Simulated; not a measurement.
# Ir2B4, PBE with spin-orbit coupling: a self-consistent calculation at fixed positions

Program: an electronic-structure code (development build), plane waves with its own PAW datasets. The cell is a known structure type with other elements put in, then strained and with its atoms displaced. It was generated, and needn't be a real material.

## Input

Lengths are in Å, energies in eV and positions fractional. Keys for the starting density, mixing and convergence are left out.

```yaml
crystal:
  lattice:
    - [1.480726, 2.534583, -0.061906]
    - [-1.452358, 2.518205, -0.033599]
    - [-0.072993, -0.142185, 7.464197]
  atoms:
    - { symbol: Ir, position: [0.283725, 0.398321, 0.246496], spin: 1, spin_axis: [-0.00978, -0.01904, 0.99977] }
    - { symbol: Ir, position: [0.621543, 0.669603, 0.747629], spin: 1, spin_axis: [-0.00978, -0.01904, 0.99977] }
    - { symbol: B, position: [0.353024, 0.315468, 0.5558] }
    - { symbol: B, position: [0.639558, 0.698327, 0.04244] }
    - { symbol: B, position: [0.330735, 0.322349, 0.946473] }
    - { symbol: B, position: [0.656481, 0.656809, 0.44338] }
kpoints:
  mp_grid: { grid: [7, 7, 3], shift: [0.0, 0.0, 0.0] }
magnetization:
  noncollinear: true
  spin_orbit: true
scf:
  occupations: { method: fermi_dirac }
hamiltonian:
  pseudopotentials: { kind: paw_fr }
  xc: pbe
basis:
  ecutwfc: 420
```

## Result

- Free energy: -24557.5418 eV per cell, -4092.9236 eV per atom (its zero depends on the PAW datasets)
- Energy extrapolated to zero smearing: -24557.4851 eV per cell
- Valence electrons: 46
- k-points at the start of the run: 147
- Spin: spinor wavefunctions, with every site's spin moment under 0.01 μB

Electrons near each atom are the smooth valence density's integral over a sphere (radii in Å: Ir 1.40, B 1.15). The spheres may overlap, only waves up to 11 Å⁻¹ are summed, and the values aren't ionic charges.

| Atom | Electrons |
|---|---|
| Ir 1 | 16.40 |
| Ir 2 | 16.51 |
| B 3 | 3.31 |
| B 4 | 3.35 |
| B 5 | 3.36 |
| B 6 | 3.26 |

Long-wave Fourier components of the smooth valence density, as its integral over the cell times exp(-iG·r), in electrons:

| h k l | d, Å | Re | Im |
|---|---|---|---|
| 0 0 1 | 7.459 | 0.20 | 0.16 |
| 0 0 2 | 3.730 | -18.0 | -0.66 |
| 1 0 0 | 2.548 | -10.0 | -2.42 |
| 1 1 0 | 2.525 | -7.39 | -0.53 |
| 0 1 0 | 2.524 | -12.1 | 2.24 |
| 0 0 3 | 2.486 | 0.13 | 0.11 |
| 1 0 -1 | 2.438 | 12.0 | 3.67 |
| 1 1 -1 | 2.420 | -13.7 | -0.89 |
| 0 1 -1 | 2.393 | 10.2 | -2.50 |
| 0 1 1 | 2.389 | -10.0 | 2.35 |
| 1 0 1 | 2.385 | -11.6 | -4.24 |
| 1 1 1 | 2.365 | 12.7 | 1.36 |
| 1 0 -2 | 2.140 | 4.95 | 1.58 |
| 1 1 -2 | 2.128 | 3.00 | 0.14 |

This state isn't known to be the ground state.
